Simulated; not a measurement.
# Ni2SrSb2, r2SCAN: a self-consistent calculation at fixed positions

Program: an electronic-structure code (development build), plane waves with its own PAW datasets. The cell matches entry 1538260 of the Crystallography Open Database, at 0.978 times its volume per atom.

## Input

Lengths are in Å, energies in eV and positions fractional. Keys for the starting density, mixing and convergence are left out.

```yaml
crystal:
  lattice:
    - [0.0, 4.38666, 0.0]
    - [4.38666, 0.0, 0.0]
    - [2.19333, 2.19333, -5.299224]
  atoms:
    - { symbol: Ni, position: [0.75, 0.25, 0.5] }
    - { symbol: Ni, position: [0.25, 0.75, 0.5] }
    - { symbol: Sr, position: [0.0, 0.0, 0.0] }
    - { symbol: Sb, position: [0.375, 0.375, 0.25] }
    - { symbol: Sb, position: [0.625, 0.625, 0.75] }
kpoints:
  mp_grid: { grid: [5, 5, 4], shift: [0.5, 0.5, 0.0] }
magnetization:
  spin_polarized: false
scf:
  occupations: { method: gaussian, width: 0.0305 }
  lower_state_search: "off"
hamiltonian:
  pseudopotentials: { kind: paw }
  xc: r2scan
basis:
  ecutwfc: 500
```

## Result

- Free energy: -28246.3867 eV per cell, -5649.2773 eV per atom (its zero depends on the PAW datasets)
- Energy extrapolated to zero smearing: -28246.3863 eV per cell
- Valence electrons: 76
- k-points at the start of the run: 33
- Spin: not polarised

Electrons near each atom are the smooth valence density's integral over a sphere (radii in Å: Ni 1.38, Sr 1.40, Sb 1.40). The spheres may overlap, only waves up to 11 Å⁻¹ are summed, and the values aren't ionic charges.

| Atom | Electrons |
|---|---|
| Ni 1 | 17.70 |
| Ni 2 | 17.70 |
| Sr 3 | 8.05 |
| Sb 4 | 13.40 |
| Sb 5 | 13.40 |

Long-wave Fourier components of the smooth valence density, as the integral over the cell of the density times exp(-iG·r), in electrons:

| h k l | d, Å | Re | Im |
|---|---|---|---|
| 0 0 1 | 5.299 | -25.3 | 0.00 |
| 0 1 0 | 4.053 | -9.26 | 0.00 |
| 0 1 1 | 4.053 | -9.26 | 0.00 |
| 1 0 0 | 4.053 | -9.26 | 0.00 |
| 1 0 1 | 4.053 | -9.26 | 0.00 |
| 1 1 1 | 3.102 | -4.80 | 0.00 |
| 1 -1 0 | 3.102 | -4.79 | 0.00 |
| 0 1 2 | 2.752 | 15.8 | 0.00 |
| 0 1 -1 | 2.752 | 15.8 | 0.00 |
| 1 0 2 | 2.752 | 15.8 | 0.00 |
| 1 0 -1 | 2.752 | 15.8 | 0.00 |
| 1 1 0 | 2.677 | 29.7 | 0.00 |
| 1 1 2 | 2.677 | 29.7 | 0.00 |
| 1 -1 1 | 2.677 | 29.7 | 0.00 |

This state isn't known to be the ground state. Spin polarisation was switched off, and a magnetic state may lie much lower.
